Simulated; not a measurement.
# F6KTl2Mo, LDA: a self-consistent calculation at fixed positions

Program: an electronic-structure code (development build), plane waves with its own PAW datasets. The cell matches entry 1527541 of the Crystallography Open Database, at 0.972 times its volume per atom.

## Input

Lengths are in Å, energies in eV and positions fractional. Keys for the starting density, mixing and convergence are left out.

```yaml
crystal:
  lattice:
    - [0.0, 4.44558257, 4.44558257]
    - [4.44558257, 0.0, 4.44558257]
    - [4.44558257, 4.44558257, 0.0]
  atoms:
    - { symbol: F, position: [0.773, 0.227, 0.227] }
    - { symbol: F, position: [0.227, 0.773, 0.227] }
    - { symbol: F, position: [0.227, 0.773, 0.773] }
    - { symbol: F, position: [0.773, 0.227, 0.773] }
    - { symbol: F, position: [0.227, 0.227, 0.773] }
    - { symbol: F, position: [0.773, 0.773, 0.227] }
    - { symbol: K, position: [0.5, 0.5, 0.5] }
    - { symbol: Tl, position: [0.25, 0.25, 0.25] }
    - { symbol: Tl, position: [0.75, 0.75, 0.75] }
    - { symbol: Mo, position: [0.0, 0.0, 0.0] }
kpoints:
  mp_grid: { grid: [4, 4, 4], shift: [0.0, 0.0, 0.0] }
magnetization:
  spin_polarized: false
scf:
  occupations: { method: fermi_dirac }
  lower_state_search: "off"
hamiltonian:
  pseudopotentials: { kind: paw }
  xc: lda
basis:
  ecutwfc: 420
```

## Result

- Free energy: -33398.2367 eV per cell, -3339.8237 eV per atom (its zero depends on the PAW datasets)
- Energy extrapolated to zero smearing: -33398.0267 eV per cell
- Valence electrons: 91
- k-points at the start of the run: 8
- Spin: not polarised

Electrons near each atom are the smooth valence density's integral over a sphere (radii in Å: F 0.96, K 1.40, Tl 1.40, Mo 1.40). The spheres may overlap, only waves up to 11 Å⁻¹ are summed, and the values aren't ionic charges.

| Atom | Electrons |
|---|---|
| F 1 | 6.68 |
| F 2 | 6.68 |
| F 3 | 6.68 |
| F 4 | 6.68 |
| F 5 | 6.68 |
| F 6 | 6.68 |
| K 7 | 7.99 |
| Tl 8 | 11.07 |
| Tl 9 | 11.07 |
| Mo 10 | 12.99 |

Long-wave Fourier components of the smooth valence density, as its integral over the cell times exp(-iG·r), in electrons:

| h k l | d, Å | Re | Im |
|---|---|---|---|
| 0 0 1 | 5.133 | 9.45 | 0.00 |
| 0 1 0 | 5.133 | 9.45 | 0.00 |
| 1 0 0 | 5.133 | 9.45 | 0.00 |
| 1 1 1 | 5.133 | 9.45 | 0.00 |
| 0 1 1 | 4.446 | 11.3 | 0.00 |
| 1 0 1 | 4.446 | 11.3 | 0.00 |
| 1 1 0 | 4.446 | 11.3 | 0.00 |
| 1 2 1 | 3.143 | 17.4 | 0.00 |
| 2 1 1 | 3.143 | 17.4 | 0.00 |
| 0 1 -1 | 3.143 | 17.4 | 0.00 |
| 1 0 -1 | 3.143 | 17.4 | 0.00 |
| 1 1 2 | 3.143 | 17.4 | 0.00 |
| 1 -1 0 | 3.143 | 17.4 | 0.00 |
| 0 1 2 | 2.681 | 0.89 | 0.00 |

This state isn't known to be the ground state.
